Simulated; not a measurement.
# NZnLi, PBE: a self-consistent calculation at fixed positions

Program: an electronic-structure code (development build), plane waves with its own PAW datasets. The cell matches entry 1528616 of the Crystallography Open Database, at 1.037 times its volume per atom.

## Input

Lengths are in Å, energies in eV and positions fractional. Keys for the starting density, mixing and convergence are left out.

```yaml
crystal:
  lattice:
    - [0.0, 2.468227, 2.468227]
    - [2.468227, 0.0, 2.468227]
    - [2.468227, 2.468227, 0.0]
  atoms:
    - { symbol: "N", position: [0.0, 0.0, 0.0] }
    - { symbol: Zn, position: [0.75, 0.75, 0.75] }
    - { symbol: Li, position: [0.25, 0.25, 0.25] }
kpoints:
  mp_grid: { grid: [6, 6, 6], shift: [0.0, 0.0, 0.0] }
magnetization:
  spin_polarized: false
scf:
  occupations: { method: fermi_dirac }
  lower_state_search: "off"
hamiltonian:
  pseudopotentials: { kind: paw }
  xc: pbe
basis:
  ecutwfc: 420
```

## Result

- Free energy: -3908.4980 eV per cell, -1302.8327 eV per atom (its zero depends on the PAW datasets)
- Energy extrapolated to zero smearing: -3908.4974 eV per cell
- Valence electrons: 20
- k-points at the start of the run: 16
- Spin: not polarised

Electrons near each atom are the smooth valence density's integral over a sphere (radii in Å: N 1.02, Zn 1.40, Li 1.40). The spheres may overlap, only waves up to 11 Å⁻¹ are summed, and the values aren't ionic charges.

| Atom | Electrons |
|---|---|
| N 1 | 4.80 |
| Zn 2 | 11.55 |
| Li 3 | 3.64 |

Long-wave Fourier components of the smooth valence density, as its integral over the cell times exp(-iG·r), in electrons:

| h k l | d, Å | Re | Im |
|---|---|---|---|
| 0 0 1 | 2.850 | 3.34 | 6.35 |
| 0 1 0 | 2.850 | 3.34 | 6.35 |
| 1 0 0 | 2.850 | 3.34 | 6.35 |
| 1 1 1 | 2.850 | 3.34 | -6.35 |
| 0 1 1 | 2.468 | -6.37 | 0.00 |
| 1 0 1 | 2.468 | -6.37 | 0.00 |
| 1 1 0 | 2.468 | -6.37 | 0.00 |
| 0 1 -1 | 1.745 | 8.54 | 0.00 |
| 1 0 -1 | 1.745 | 8.54 | 0.00 |
| 1 1 2 | 1.745 | 8.54 | 0.00 |
| 1 2 1 | 1.745 | 8.54 | 0.00 |
| 1 -1 0 | 1.745 | 8.54 | 0.00 |
| 2 1 1 | 1.745 | 8.54 | 0.00 |
| 0 1 2 | 1.488 | 0.94 | -3.61 |

This state isn't known to be the ground state.
